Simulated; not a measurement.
# Pb2Pd4Y2, r2SCAN +U: a self-consistent calculation at fixed positions

Program: an electronic-structure code (development build), plane waves with its own PAW datasets. The cell is strained, with displaced atoms. It was generated, and needn't be a real material.

## Input

Lengths are in Å, energies in eV and positions fractional. Keys for the starting density, mixing and convergence are left out.

```yaml
crystal:
  lattice:
    - [-3.496159, 7.023279, 3.441687]
    - [3.475116, -0.031181, 3.483007]
    - [3.469295, 3.510889, -0.025361]
  atoms:
    - { symbol: Pb, position: [0.00203, 0.993117, 0.002532] }
    - { symbol: Pb, position: [0.493434, 0.501847, 0.008842] }
    - { symbol: Pd, position: [0.127264, 0.360084, 0.259998] }
    - { symbol: Pd, position: [0.624211, 0.870222, 0.247034] }
    - { symbol: Pd, position: [0.369987, 0.115189, 0.749986] }
    - { symbol: Pd, position: [0.870843, 0.620547, 0.74811] }
    - { symbol: "Y", position: [0.249596, 0.763131, 0.498397] }
    - { symbol: "Y", position: [0.754261, 0.254773, 0.490419] }
kpoints:
  mp_grid: { grid: [3, 4, 5], shift: [0.0, 0.0, 0.0] }
magnetization:
  spin_polarized: false
scf:
  occupations: { method: fermi_dirac }
  lower_state_search: "off"
hamiltonian:
  pseudopotentials: { kind: paw }
  xc: r2scan
  hubbard:
    projectors: all-electron-ortho-atomic
    sites: [{ species: Pd, l: d, u_eff: 1.84 }]
basis:
  ecutwfc: 500
```

## Result

- Free energy: -59508.0364 eV per cell, -7438.5045 eV per atom (its zero depends on the PAW datasets)
- Energy extrapolated to zero smearing: -59507.9786 eV per cell
- Valence electrons: 122
- k-points at the start of the run: 31
- Spin: not polarised

Electrons near each atom are the smooth valence density's integral over a sphere (radii in Å: Pb 1.40, Pd 1.40, Y 1.40). The spheres may overlap, only waves up to 11 Å⁻¹ are summed, and the values aren't ionic charges.

| Atom | Electrons |
|---|---|
| Pb 1 | 12.08 |
| Pb 2 | 12.07 |
| Pd 3 | 17.32 |
| Pd 4 | 17.29 |
| Pd 5 | 17.31 |
| Pd 6 | 17.30 |
| Y 7 | 8.79 |
| Y 8 | 8.76 |

Eigenvalues of the Hubbard occupation matrices (for one spin):

- Pd 3 4d: 0.94 0.94 0.94 0.96 0.96
- Pd 4 4d: 0.94 0.94 0.94 0.96 0.96
- Pd 5 4d: 0.94 0.94 0.94 0.96 0.96
- Pd 6 4d: 0.94 0.94 0.94 0.96 0.96

Long-wave Fourier components of the smooth valence density, as the integral over the cell of the density times exp(-iG·r), in electrons:

| h k l | d, Å | Re | Im |
|---|---|---|---|
| 1 0 0 | 8.050 | 0.13 | -0.98 |
| 1 0 1 | 4.246 | -0.92 | 0.86 |
| 0 1 0 | 4.221 | 1.39 | 0.28 |
| 0 1 1 | 4.187 | -0.78 | 1.34 |
| 1 -1 0 | 4.056 | 6.96 | -0.73 |
| 0 0 1 | 4.047 | 4.73 | -1.15 |
| 2 0 0 | 4.025 | 3.62 | 0.84 |
| 1 1 1 | 4.009 | 6.79 | 0.43 |
| 2 0 1 | 3.519 | -22.7 | -0.84 |
| 1 1 0 | 3.485 | -22.7 | -3.75 |
| 1 -1 -1 | 3.477 | -22.8 | 2.44 |
| 2 -1 0 | 3.222 | 0.41 | -2.08 |
| 1 0 -1 | 3.203 | -1.10 | -0.33 |
| 2 1 1 | 3.189 | 0.50 | -0.91 |

This state isn't known to be the ground state.
